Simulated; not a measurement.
# Ir4Th2, a composed functional: a self-consistent calculation at fixed positions

Program: an electronic-structure code (development build), plane waves with its own PAW datasets. The cell matches entry 1538761 of the Crystallography Open Database, at 1.030 times its volume per atom.

## Input

Lengths are in Å, energies in eV and positions fractional. Keys for the starting density, mixing and convergence are left out.

```yaml
crystal:
  lattice:
    - [0.0, 3.858449, 3.858449]
    - [3.858449, 0.0, 3.858449]
    - [3.858449, 3.858449, 0.0]
  atoms:
    - { symbol: Ir, position: [0.625, 0.625, 0.625] }
    - { symbol: Ir, position: [0.125, 0.625, 0.625] }
    - { symbol: Ir, position: [0.625, 0.625, 0.125] }
    - { symbol: Ir, position: [0.625, 0.125, 0.625] }
    - { symbol: Th, position: [0.0, 0.0, 0.0] }
    - { symbol: Th, position: [0.25, 0.25, 0.25] }
kpoints:
  mp_grid: { grid: [4, 4, 4], shift: [0.0, 0.0, 0.0] }
magnetization:
  spin_polarized: false
scf:
  occupations: { method: fermi_dirac }
  lower_state_search: "off"
hamiltonian:
  pseudopotentials: { kind: paw }
  xc: { exchange: { slater: 0.15, rpbe: 0.85 }, correlation: vwn5 }
basis:
  ecutwfc: 420
```

## Result

- Free energy: -74509.2914 eV per cell, -12418.2152 eV per atom (its zero depends on the PAW datasets)
- Energy extrapolated to zero smearing: -74509.1939 eV per cell
- Valence electrons: 92
- k-points at the start of the run: 8
- Spin: not polarised

Electrons near each atom are the smooth valence density's integral over a sphere (radii in Å: Ir 1.40, Th 1.40). The spheres may overlap, only waves up to 11 Å⁻¹ are summed, and the values aren't ionic charges.

| Atom | Electrons |
|---|---|
| Ir 1 | 16.13 |
| Ir 2 | 16.13 |
| Ir 3 | 16.13 |
| Ir 4 | 16.13 |
| Th 5 | 8.71 |
| Th 6 | 8.71 |

Long-wave Fourier components of the smooth valence density, as its integral over the cell times exp(-iG·r), in electrons:

| h k l | d, Å | Re | Im |
|---|---|---|---|
| 0 0 1 | 4.455 | -11.8 | 11.8 |
| 0 1 0 | 4.455 | -11.8 | 11.8 |
| 1 0 0 | 4.455 | -11.8 | 11.8 |
| 1 1 1 | 4.455 | -11.8 | -11.8 |
| 0 1 -1 | 2.728 | 6.04 | 0.00 |
| 1 0 -1 | 2.728 | 6.04 | 0.00 |
| 1 1 2 | 2.728 | 6.04 | 0.00 |
| 1 2 1 | 2.728 | 6.04 | 0.00 |
| 1 -1 0 | 2.728 | 6.04 | 0.00 |
| 2 1 1 | 2.728 | 6.04 | 0.00 |
| 0 1 2 | 2.327 | 12.4 | 12.4 |
| 0 2 1 | 2.327 | 12.4 | 12.4 |
| 1 0 2 | 2.327 | 12.4 | 12.4 |
| 1 2 2 | 2.327 | 12.4 | -12.4 |

This state isn't known to be the ground state.
